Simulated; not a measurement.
# SbNi2Na3O6, r2SCAN: a self-consistent calculation at fixed positions

Program: an electronic-structure code (development build), plane waves with its own PAW datasets. The cell is a known structure type with other elements put in, at an estimated volume. It was generated, and needn't be a real material.

## Input

Lengths are in Å, energies in eV and positions fractional. Keys for the starting density, mixing and convergence are left out.

```yaml
crystal:
  lattice:
    - [2.712759, 4.694552, 0.0]
    - [2.712759, -4.694552, 0.0]
    - [1.81403, 0.0, -5.472293]
  atoms:
    - { symbol: Sb, position: [0.0, 0.0, 0.0] }
    - { symbol: Ni, position: [0.6675, 0.3325, 0.0] }
    - { symbol: Ni, position: [0.3325, 0.6675, 0.0] }
    - { symbol: Na, position: [0.5, 0.5, 0.5] }
    - { symbol: Na, position: [0.8315, 0.1685, 0.5] }
    - { symbol: Na, position: [0.1685, 0.8315, 0.5] }
    - { symbol: O, position: [0.6185, 0.9303, 0.2103] }
    - { symbol: O, position: [0.0697, 0.3815, 0.7897] }
    - { symbol: O, position: [0.3815, 0.0697, 0.7897] }
    - { symbol: O, position: [0.9303, 0.6185, 0.2103] }
    - { symbol: O, position: [0.7499, 0.7499, 0.8031] }
    - { symbol: O, position: [0.2501, 0.2501, 0.1969] }
kpoints:
  mp_grid: { grid: [4, 4, 4], shift: [0.0, 0.0, 0.0] }
magnetization:
  spin_polarized: false
scf:
  occupations: { method: fermi_dirac }
  lower_state_search: "off"
hamiltonian:
  pseudopotentials: { kind: paw }
  xc: r2scan
basis:
  ecutwfc: 500
```

## Result

- Free energy: -26067.7735 eV per cell, -2172.3145 eV per atom (its zero depends on the PAW datasets)
- Energy extrapolated to zero smearing: -26067.5639 eV per cell
- Valence electrons: 114
- k-points at the start of the run: 24
- Spin: not polarised

Electrons near each atom are the smooth valence density's integral over a sphere (radii in Å: Sb 1.40, Ni 1.38, Na 1.40, O 0.95). The spheres may overlap, only waves up to 11 Å⁻¹ are summed, and the values aren't ionic charges.

| Atom | Electrons |
|---|---|
| Sb 1 | 13.70 |
| Ni 2 | 17.38 |
| Ni 3 | 17.38 |
| Na 4 | 8.48 |
| Na 5 | 8.45 |
| Na 6 | 8.45 |
| O 7 | 5.68 |
| O 8 | 5.68 |
| O 9 | 5.68 |
| O 10 | 5.68 |
| O 11 | 5.70 |
| O 12 | 5.70 |

Long-wave Fourier components of the smooth valence density, as its integral over the cell times exp(-iG·r), in electrons:

| h k l | d, Å | Re | Im |
|---|---|---|---|
| 0 0 1 | 5.472 | 30.0 | 0.00 |
| 1 -1 0 | 4.695 | -2.26 | 0.00 |
| 0 1 0 | 4.515 | -2.55 | 0.00 |
| 1 0 0 | 4.515 | -2.55 | 0.00 |
| 0 1 1 | 4.079 | -2.50 | 0.00 |
| 1 0 1 | 4.079 | -2.50 | 0.00 |
| 1 -1 1 | 3.563 | -3.30 | 0.00 |
| 1 -1 -1 | 3.563 | -3.30 | 0.00 |
| 0 1 -1 | 3.089 | -5.33 | 0.00 |
| 1 0 -1 | 3.089 | -5.33 | 0.00 |
| 0 0 2 | 2.736 | 31.5 | 0.00 |
| 0 1 2 | 2.692 | -6.89 | 0.00 |
| 1 0 2 | 2.692 | -6.89 | 0.00 |
| 1 1 1 | 2.677 | 12.7 | 0.00 |

This state isn't known to be the ground state.
